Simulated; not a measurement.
# Bi4Th2, a composed functional: a self-consistent calculation at fixed positions

Program: an electronic-structure code (development build), plane waves with its own PAW datasets. The cell is strained, with displaced atoms. It was generated, and needn't be a real material.

## Input

Lengths are in Å, energies in eV and positions fractional. Keys for the starting density, mixing and convergence are left out.

```yaml
crystal:
  lattice:
    - [4.48592, 0.058412, -0.024094]
    - [0.058412, 4.530454, -0.006706]
    - [-0.049872, -0.013881, 9.304265]
  atoms:
    - { symbol: Bi, position: [0.003973, 0.988032, 0.006593] }
    - { symbol: Bi, position: [0.512655, 0.460367, 0.009363] }
    - { symbol: Bi, position: [0.495566, 0.981042, 0.639963] }
    - { symbol: Bi, position: [0.969039, 0.480012, 0.374845] }
    - { symbol: Th, position: [0.540676, 0.97933, 0.295198] }
    - { symbol: Th, position: [0.001746, 0.483719, 0.710662] }
kpoints:
  mp_grid: { grid: [3, 3, 1], shift: [0, 0, 0] }
magnetization:
  spin_polarized: false
scf:
  occupations: { method: fermi_dirac }
hamiltonian:
  pseudopotentials: { kind: paw }
  xc: { preset: r2scan0, exx: 0.36 }
basis:
  ecutwfc: 500
```

## Result

The hybrid ran on the mesh above. Its free energy and density were then corrected to a 4×4×2 mesh, by adding the change that an r2SCAN run showed between the two meshes.

- Free energy: -76113.7342 eV per cell, -12685.6224 eV per atom (its zero depends on the PAW datasets)
- Valence electrons: 84
- k-points at the start of the run: 5
- Spin: not polarised

Electrons near each atom are the smooth valence density's integral over a sphere (radii in Å: Bi 1.40, Th 1.40). The spheres may overlap, only waves up to 11 Å⁻¹ are summed, and the values aren't ionic charges.

| Atom | Electrons |
|---|---|
| Bi 1 | 12.91 |
| Bi 2 | 12.91 |
| Bi 3 | 13.12 |
| Bi 4 | 13.15 |
| Th 5 | 8.39 |
| Th 6 | 8.37 |

Long-wave Fourier components of the smooth valence density, as the integral over the cell of the density times exp(-iG·r), in electrons:

| h k l | d, Å | Re | Im |
|---|---|---|---|
| 0 0 1 | 9.304 | 3.50 | -0.42 |
| 0 0 2 | 4.652 | 7.99 | -1.60 |
| 0 1 0 | 4.529 | 0.32 | -1.77 |
| 1 0 0 | 4.485 | 0.03 | 4.12 |
| 0 1 -1 | 4.077 | 1.45 | -5.62 |
| 0 1 1 | 4.068 | 0.14 | 2.23 |
| 1 0 -1 | 4.057 | -3.65 | 2.58 |
| 1 0 1 | 4.023 | 2.83 | -4.83 |
| 0 1 -2 | 3.250 | -2.53 | 10.7 |
| 1 0 -2 | 3.246 | 3.85 | -13.4 |
| 0 1 2 | 3.241 | 0.23 | -14.1 |
| 1 1 0 | 3.229 | -8.12 | -1.93 |
| 1 0 2 | 3.212 | -1.09 | 12.5 |
| 1 -1 0 | 3.146 | -8.19 | -1.37 |

This state isn't known to be the ground state.
